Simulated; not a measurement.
# TaS2, PBE: a self-consistent calculation at fixed positions

Program: an electronic-structure code (development build), plane waves with its own PAW datasets. The cell is a known structure type with other elements put in, then strained and with its atoms displaced. It was generated, and needn't be a real material.

## Input

Lengths are in Å, energies in eV and positions fractional. Keys for the starting density, mixing and convergence are left out.

```yaml
crystal:
  lattice:
    - [3.438853, -0.049052, -0.011307]
    - [-1.761907, 2.974638, 0.002949]
    - [-0.019199, -0.005303, 6.089]
  atoms:
    - { symbol: Ta, position: [0.014873, 0.022409, 0.005763] }
    - { symbol: S, position: [0.338024, 0.645127, 0.251169] }
    - { symbol: S, position: [0.674168, 0.336693, 0.741269] }
kpoints:
  mp_grid: { grid: [6, 6, 3], shift: [0.5, 0.5, 0.0] }
magnetization:
  spin_polarized: false
scf:
  occupations: { method: fermi_dirac, width: 0.0916 }
  lower_state_search: "off"
hamiltonian:
  pseudopotentials: { kind: paw }
  xc: pbe
basis:
  ecutwfc: 420
```

## Result

- Free energy: -11739.3698 eV per cell, -3913.1233 eV per atom (its zero depends on the PAW datasets)
- Energy extrapolated to zero smearing: -11739.3501 eV per cell
- Valence electrons: 25
- k-points at the start of the run: 54
- Spin: not polarised

Electrons near each atom are the smooth valence density's integral over a sphere (radii in Å: Ta 1.40, S 1.32). The spheres may overlap, only waves up to 11 Å⁻¹ are summed, and the values aren't ionic charges.

| Atom | Electrons |
|---|---|
| Ta 1 | 11.19 |
| S 2 | 5.47 |
| S 3 | 5.36 |

Long-wave Fourier components of the smooth valence density, as its integral over the cell times exp(-iG·r), in electrons:

| h k l | d, Å | Re | Im |
|---|---|---|---|
| 0 0 1 | 6.089 | 10.3 | -0.38 |
| 0 0 2 | 3.044 | 1.20 | -0.74 |
| 1 -1 0 | 3.008 | 4.23 | 0.55 |
| 0 1 0 | 2.949 | 3.44 | -1.07 |
| 1 0 0 | 2.934 | 3.83 | -0.51 |
| 1 -1 -1 | 2.702 | 1.87 | 0.95 |
| 1 -1 1 | 2.692 | 9.51 | -0.20 |
| 0 1 -1 | 2.656 | 2.16 | -0.73 |
| 0 1 1 | 2.652 | 8.83 | -0.71 |
| 1 0 -1 | 2.650 | 9.11 | -0.55 |
| 1 0 1 | 2.636 | 1.96 | -0.67 |
| 1 -1 -2 | 2.145 | 4.85 | 0.33 |
| 1 -1 2 | 2.135 | 4.84 | -0.18 |
| 0 1 -2 | 2.120 | 5.07 | -0.28 |

This state isn't known to be the ground state.
